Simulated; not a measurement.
# NaBa2ReO6, a composed functional: a self-consistent calculation at fixed positions

Program: an electronic-structure code (development build), plane waves with its own PAW datasets. The cell is strained, with displaced atoms. It was generated, and needn't be a real material.

## Input

Lengths are in Å, energies in eV and positions fractional. Keys for the starting density, mixing and convergence are left out.

```yaml
crystal:
  lattice:
    - [-0.01682, 4.103407, 4.16402]
    - [4.224474, -0.067839, 4.21504]
    - [4.170512, 4.100464, -0.013877]
  atoms:
    - { symbol: Na, position: [0.482675, 0.502871, 0.507043] }
    - { symbol: Ba, position: [0.248101, 0.245428, 0.248163] }
    - { symbol: Ba, position: [0.740687, 0.756819, 0.748056] }
    - { symbol: Re, position: [0.984844, 0.011222, 0.01466] }
    - { symbol: O, position: [0.794938, 0.205729, 0.22352] }
    - { symbol: O, position: [0.226794, 0.772085, 0.217731] }
    - { symbol: O, position: [0.221599, 0.781728, 0.786429] }
    - { symbol: O, position: [0.778124, 0.213478, 0.791118] }
    - { symbol: O, position: [0.219027, 0.235434, 0.762684] }
    - { symbol: O, position: [0.798241, 0.770366, 0.210092] }
kpoints:
  mp_grid: { grid: [2, 2, 2], shift: [0, 0, 0] }
magnetization:
  spin_polarized: false
scf:
  occupations: { method: fermi_dirac }
hamiltonian:
  pseudopotentials: { kind: paw }
  xc:
    exchange: pbe
    correlation: pbe
    exx: { coeff: 0.118, omega: 0.108 }
basis:
  ecutwfc: 420
```

## Result

The hybrid ran on the mesh above. Its free energy and density were then corrected to a 4×4×4 mesh, by adding the change that a PBE run showed between the two meshes.

- Free energy: -27669.8163 eV per cell, -2766.9816 eV per atom (its zero depends on the PAW datasets)
- Valence electrons: 80
- k-points at the start of the run: 8
- Spin: not polarised

Electrons near each atom are the smooth valence density's integral over a sphere (radii in Å: Na 1.40, Ba 1.40, Re 1.40, O 0.95). The spheres may overlap, only waves up to 11 Å⁻¹ are summed, and the values aren't ionic charges.

| Atom | Electrons |
|---|---|
| Na 1 | 8.52 |
| Ba 2 | 7.33 |
| Ba 3 | 7.33 |
| Re 4 | 15.83 |
| O 5 | 5.91 |
| O 6 | 5.78 |
| O 7 | 5.74 |
| O 8 | 5.82 |
| O 9 | 5.73 |
| O 10 | 5.80 |

Long-wave Fourier components of the smooth valence density, as its integral over the cell times exp(-iG·r), in electrons:

| h k l | d, Å | Re | Im |
|---|---|---|---|
| 0 1 0 | 4.892 | 9.74 | -0.35 |
| 1 0 0 | 4.813 | 10.1 | -0.33 |
| 0 0 1 | 4.809 | 9.82 | -0.51 |
| 1 1 1 | 4.787 | 9.83 | -1.13 |
| 0 1 1 | 4.205 | 18.3 | -1.37 |
| 1 1 0 | 4.196 | 18.2 | 1.53 |
| 1 0 1 | 4.135 | 18.3 | -0.12 |
| 1 2 1 | 2.983 | 13.4 | -0.15 |
| 1 -1 0 | 2.974 | 13.5 | 3.36 |
| 0 1 -1 | 2.968 | 13.3 | 1.15 |
| 1 0 -1 | 2.958 | 13.5 | 4.07 |
| 1 1 2 | 2.924 | 13.3 | 0.85 |
| 2 1 1 | 2.923 | 13.2 | 1.32 |
| 0 2 1 | 2.553 | -3.65 | -1.26 |

This state isn't known to be the ground state.
